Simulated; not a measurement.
# Na2Fe2F6, a composed functional +U: a self-consistent calculation at fixed positions

Program: an electronic-structure code (development build), plane waves with its own PAW datasets. The cell is strained, with displaced atoms. It was generated, and needn't be a real material.

## Input

Lengths are in Å, energies in eV and positions fractional. Keys for the starting density, mixing and convergence are left out.

```yaml
crystal:
  lattice:
    - [3.076738, -0.010977, 0.02603]
    - [1.556226, -5.053589, 0.022447]
    - [-0.061876, 0.013782, -7.281854]
  atoms:
    - { symbol: Na, position: [0.673332, 0.542503, 0.76792] }
    - { symbol: Na, position: [0.300076, 0.523065, 0.254018] }
    - { symbol: Fe, position: [0.059705, 0.976866, 0.014901], spin: 4.0 }
    - { symbol: Fe, position: [0.973808, 0.02565, 0.50026], spin: -4.0 }
    - { symbol: F, position: [0.054719, 0.857924, 0.765071] }
    - { symbol: F, position: [0.881545, 0.145367, 0.2365] }
    - { symbol: F, position: [0.573109, 0.776138, 0.046015] }
    - { symbol: F, position: [0.358525, 0.279666, 0.559983] }
    - { symbol: F, position: [0.43618, 0.267056, 0.964493] }
    - { symbol: F, position: [0.762662, 0.718686, 0.429884] }
kpoints:
  mp_grid: { grid: [6, 4, 3], shift: [0.5, 0.5, 0.0] }
magnetization:
  spin_polarized: true
scf:
  occupations: { method: fermi_dirac, width: 0.0336 }
hamiltonian:
  pseudopotentials: { kind: paw }
  xc:
    exchange: { pbe: { weight: 1.0, kappa: 1.058, mu: 0.1895 } }
    correlation: lda
  hubbard:
    projectors: all-electron-ortho-atomic
    sites: [{ species: Fe, l: d, u_eff: 4.48 }]
basis:
  ecutwfc: 420
```

## Result

- Free energy: -16885.2940 eV per cell, -1688.5294 eV per atom (its zero depends on the PAW datasets)
- Energy extrapolated to zero smearing: -16885.2940 eV per cell
- Valence electrons: 92
- k-points at the start of the run: 36
- Spin: collinear
- Total spin moment of the cell: about 0.0 μB

Electrons near each atom are the smooth valence density's integral over a sphere (radii in Å: Na 1.40, Fe 1.40, F 0.96). The spheres may overlap, only waves up to 11 Å⁻¹ are summed, and the values aren't ionic charges. The spin moments are the program's own, from other spheres that don't overlap.

| Atom | Electrons | Spin moment, μB |
|---|---|---|
| Na 1 | 8.43 | 0.00 |
| Na 2 | 8.45 | 0.00 |
| Fe 3 | 16.93 | 2.99 |
| Fe 4 | 15.41 | -3.38 |
| F 5 | 6.81 | 0.01 |
| F 6 | 6.83 | 0.01 |
| F 7 | 6.96 | 0.10 |
| F 8 | 6.76 | -0.06 |
| F 9 | 6.77 | 0.05 |
| F 10 | 6.77 | -0.05 |

Long-wave Fourier components of the smooth valence density, as its integral over the cell times exp(-iG·r), in electrons:

| h k l | d, Å | Re | Im |
|---|---|---|---|
| 0 0 1 | 7.281 | 2.61 | -2.22 |
| 0 1 0 | 5.048 | 17.9 | 2.77 |
| 0 1 -1 | 4.156 | 5.04 | 5.31 |
| 0 1 1 | 4.141 | 0.17 | 2.91 |
| 0 0 2 | 3.640 | 17.2 | -0.37 |
| 0 1 -2 | 2.958 | 31.0 | 0.95 |
| 1 1 0 | 2.949 | 22.8 | 3.29 |
| 0 1 2 | 2.948 | 22.6 | -8.35 |
| 1 0 0 | 2.937 | 12.5 | 0.61 |
| 1 1 -1 | 2.750 | 0.02 | -3.89 |
| 1 0 -1 | 2.738 | -4.65 | -3.56 |
| 1 1 1 | 2.717 | 8.20 | -7.13 |
| 1 0 1 | 2.710 | -8.51 | -7.44 |
| 0 2 0 | 2.524 | 9.63 | -2.59 |

This state isn't known to be the ground state.
